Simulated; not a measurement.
# W, a composed functional: a self-consistent calculation at fixed positions

Program: an electronic-structure code (development build), plane waves with its own PAW datasets. The cell matches entry 9006501 of the Crystallography Open Database, at 0.965 times its volume per atom.

## Input

Lengths are in Å, energies in eV and positions fractional. Keys for the starting density, mixing and convergence are left out.

```yaml
crystal:
  lattice:
    - [-1.58248996, 1.58248996, 1.58248996]
    - [1.58248996, -1.58248996, 1.58248996]
    - [1.58248996, 1.58248996, -1.58248996]
  atoms:
    - { symbol: W, position: [0.0, 0.0, 0.0] }
kpoints:
  mp_grid: { grid: [8, 8, 8], shift: [0.5, 0.5, 0.5] }
magnetization:
  spin_polarized: false
scf:
  occupations: { method: gaussian, width: 0.0192 }
  lower_state_search: "off"
hamiltonian:
  pseudopotentials: { kind: paw }
  xc:
    exchange: { pbe: { weight: 1.0, kappa: 1.023, mu: 0.2276 } }
    correlation: pbe
basis:
  ecutwfc: 420
```

## Result

- Free energy: -10402.1903 eV per cell, -10402.1903 eV per atom (its zero depends on the PAW datasets)
- Energy extrapolated to zero smearing: -10402.1903 eV per cell
- Valence electrons: 14
- k-points at the start of the run: 26
- Spin: not polarised

Electrons near each atom are the smooth valence density's integral over a sphere (radii in Å: W 1.40). The spheres may overlap, only waves up to 11 Å⁻¹ are summed, and the values aren't ionic charges.

| Atom | Electrons |
|---|---|
| W 1 | 12.67 |

Long-wave Fourier components of the smooth valence density, as its integral over the cell times exp(-iG·r), in electrons:

| h k l | d, Å | Re | Im |
|---|---|---|---|
| 0 0 1 | 2.238 | 4.78 | 0.00 |
| 0 1 0 | 2.238 | 4.78 | 0.00 |
| 0 1 -1 | 2.238 | 4.78 | 0.00 |
| 1 0 0 | 2.238 | 4.78 | 0.00 |
| 1 0 -1 | 2.238 | 4.78 | 0.00 |
| 1 -1 0 | 2.238 | 4.78 | 0.00 |
| 1 1 -1 | 1.583 | 2.14 | 0.00 |
| 1 -1 1 | 1.583 | 2.14 | 0.00 |
| 1 -1 -1 | 1.583 | 2.14 | 0.00 |
| 0 1 1 | 1.292 | 1.01 | 0.00 |
| 0 1 -2 | 1.292 | 1.01 | 0.00 |
| 0 2 -1 | 1.292 | 1.01 | 0.00 |
| 1 0 1 | 1.292 | 1.01 | 0.00 |
| 1 1 0 | 1.292 | 1.01 | 0.00 |

This state isn't known to be the ground state.
